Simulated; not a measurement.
# Se6P2Cd2, a composed functional: a self-consistent calculation at fixed positions

Program: an electronic-structure code (development build), plane waves with its own PAW datasets. The cell is a known structure type with other elements put in, at an estimated volume. It was generated, and needn't be a real material.

## Input

Lengths are in Å, energies in eV and positions fractional. Keys for the starting density, mixing and convergence are left out.

```yaml
crystal:
  lattice:
    - [0.0, 7.193277, 0.0]
    - [4.13937, -3.596639, 4.706629]
    - [4.13937, 3.596639, -4.706629]
  atoms:
    - { symbol: Se, position: [0.5, 0.3051, 0.3051] }
    - { symbol: Se, position: [0.5, 0.6949, 0.6949] }
    - { symbol: P, position: [0.3372, 0.3372, 0.6628] }
    - { symbol: P, position: [0.6628, 0.6628, 0.3372] }
    - { symbol: Cd, position: [0.0, 0.7351, 0.7351] }
    - { symbol: Cd, position: [0.0, 0.2649, 0.2649] }
    - { symbol: Se, position: [0.4647, 0.222, 0.778] }
    - { symbol: Se, position: [0.9793, 0.222, 0.778] }
    - { symbol: Se, position: [0.5353, 0.778, 0.222] }
    - { symbol: Se, position: [0.0207, 0.778, 0.222] }
kpoints:
  mp_grid: { grid: [2, 2, 2], shift: [0, 0, 0] }
magnetization:
  spin_polarized: false
scf:
  occupations: { method: fermi_dirac }
hamiltonian:
  pseudopotentials: { kind: paw }
  xc: { preset: r2scan0, exx: 0.257 }
basis:
  ecutwfc: 500
```

## Result

The hybrid ran on the mesh above. Its free energy and density were then corrected to a 3×3×3 mesh, by adding the change that an r2SCAN run showed between the two meshes.

- Free energy: -50916.8548 eV per cell, -5091.6855 eV per atom (its zero depends on the PAW datasets)
- Valence electrons: 146
- k-points at the start of the run: 5
- Spin: not polarised

Electrons near each atom are the smooth valence density's integral over a sphere (radii in Å: Se 1.40, P 1.39, Cd 1.40). The spheres may overlap, only waves up to 11 Å⁻¹ are summed, and the values aren't ionic charges.

| Atom | Electrons |
|---|---|
| Se 1 | 15.24 |
| Se 2 | 15.24 |
| P 3 | 5.50 |
| P 4 | 5.50 |
| Cd 5 | 18.40 |
| Cd 6 | 18.40 |
| Se 7 | 15.20 |
| Se 8 | 15.20 |
| Se 9 | 15.20 |
| Se 10 | 15.20 |

Long-wave Fourier components of the smooth valence density, as the integral over the cell of the density times exp(-iG·r), in electrons:

| h k l | d, Å | Re | Im |
|---|---|---|---|
| 0 0 1 | 6.217 | -6.99 | 0.00 |
| 0 1 0 | 6.217 | -6.99 | 0.00 |
| 1 0 0 | 5.715 | 3.66 | 0.00 |
| 1 -1 1 | 5.715 | 3.66 | 0.00 |
| 1 -1 0 | 5.430 | 15.9 | 0.00 |
| 1 0 1 | 5.430 | 15.9 | 0.00 |
| 0 1 -1 | 4.707 | 6.55 | 0.00 |
| 0 1 1 | 4.139 | 6.07 | 0.00 |
| 2 -1 1 | 3.597 | 9.70 | 0.00 |
| 1 0 -1 | 3.557 | 1.23 | 0.00 |
| 1 -2 1 | 3.557 | 1.23 | 0.00 |
| 1 -1 2 | 3.557 | 1.23 | 0.00 |
| 1 1 0 | 3.557 | 1.23 | 0.00 |
| 1 0 2 | 3.353 | -12.0 | 0.00 |

This state isn't known to be the ground state.
